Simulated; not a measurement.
# Sb4Ag2Ce2, PBE: a self-consistent calculation at fixed positions

Program: an electronic-structure code (development build), plane waves with its own PAW datasets. The cell matches entry 1509191 of the Crystallography Open Database, at 0.975 times its volume per atom.

## Input

Lengths are in Å, energies in eV and positions fractional. Keys for the starting density, mixing and convergence are left out.

```yaml
crystal:
  lattice:
    - [4.32754562, 0.0, 0.0]
    - [0.0, 4.32754562, 0.0]
    - [0.0, 0.0, 10.63219087]
  atoms:
    - { symbol: Sb, position: [0.75, 0.25, 0.0], spin: 0.0 }
    - { symbol: Sb, position: [0.25, 0.75, 0.0], spin: 0.0 }
    - { symbol: Ag, position: [0.75, 0.25, 0.5], spin: 0.0 }
    - { symbol: Ag, position: [0.25, 0.75, 0.5], spin: 0.0 }
    - { symbol: Sb, position: [0.25, 0.25, 0.67363], spin: 0.0 }
    - { symbol: Sb, position: [0.75, 0.75, 0.32637], spin: 0.0 }
    - { symbol: Ce, position: [0.25, 0.25, 0.23788], spin: 1.0 }
    - { symbol: Ce, position: [0.75, 0.75, 0.76212], spin: -1.0 }
kpoints:
  mp_grid: { grid: [4, 4, 2], shift: [0.0, 0.0, 0.5] }
magnetization:
  spin_polarized: true
scf:
  occupations: { method: fermi_dirac }
hamiltonian:
  pseudopotentials: { kind: paw }
  xc: pbe
basis:
  ecutwfc: 420
```

## Result

- Free energy: -54275.7106 eV per cell, -6784.4638 eV per atom (its zero depends on the PAW datasets)
- Energy extrapolated to zero smearing: -54275.5153 eV per cell
- Valence electrons: 122
- k-points at the start of the run: 6
- Spin: collinear
- Total spin moment of the cell: about 0.0 μB

Electrons near each atom are the smooth valence density's integral over a sphere (radii in Å: Sb 1.40, Ag 1.40, Ce 1.40). The spheres may overlap, only waves up to 11 Å⁻¹ are summed, and the values aren't ionic charges. The spin moments are the program's own, from other spheres that don't overlap.

| Atom | Electrons | Spin moment, μB |
|---|---|---|
| Sb 1 | 13.14 | 0.00 |
| Sb 2 | 13.14 | 0.00 |
| Ag 3 | 18.12 | 0.00 |
| Ag 4 | 18.12 | 0.00 |
| Sb 5 | 13.26 | 0.01 |
| Sb 6 | 13.26 | -0.01 |
| Ce 7 | 9.34 | 0.71 |
| Ce 8 | 9.34 | -0.71 |

Long-wave Fourier components of the smooth valence density, as its integral over the cell times exp(-iG·r), in electrons:

| h k l | d, Å | Re | Im |
|---|---|---|---|
| 0 0 1 | 10.632 | -19.6 | 0.00 |
| 0 0 2 | 5.316 | 26.5 | 0.00 |
| 0 1 1 | 4.008 | 5.93 | 0.00 |
| 0 1 -1 | 4.008 | -5.93 | 0.00 |
| 1 0 1 | 4.008 | 5.93 | 0.00 |
| 1 0 -1 | 4.008 | -5.93 | 0.00 |
| 0 0 3 | 3.544 | 9.30 | 0.00 |
| 0 1 2 | 3.356 | -17.6 | 0.00 |
| 0 1 -2 | 3.356 | 17.6 | 0.00 |
| 1 0 2 | 3.356 | -17.6 | 0.00 |
| 1 0 -2 | 3.356 | 17.6 | 0.00 |
| 1 1 0 | 3.060 | 16.3 | 0.00 |
| 1 -1 0 | 3.060 | -16.3 | 0.00 |
| 1 1 1 | 2.941 | -0.04 | 0.00 |

This state isn't known to be the ground state. An open f shell has many self-consistent states, and a run often ends in a higher one.
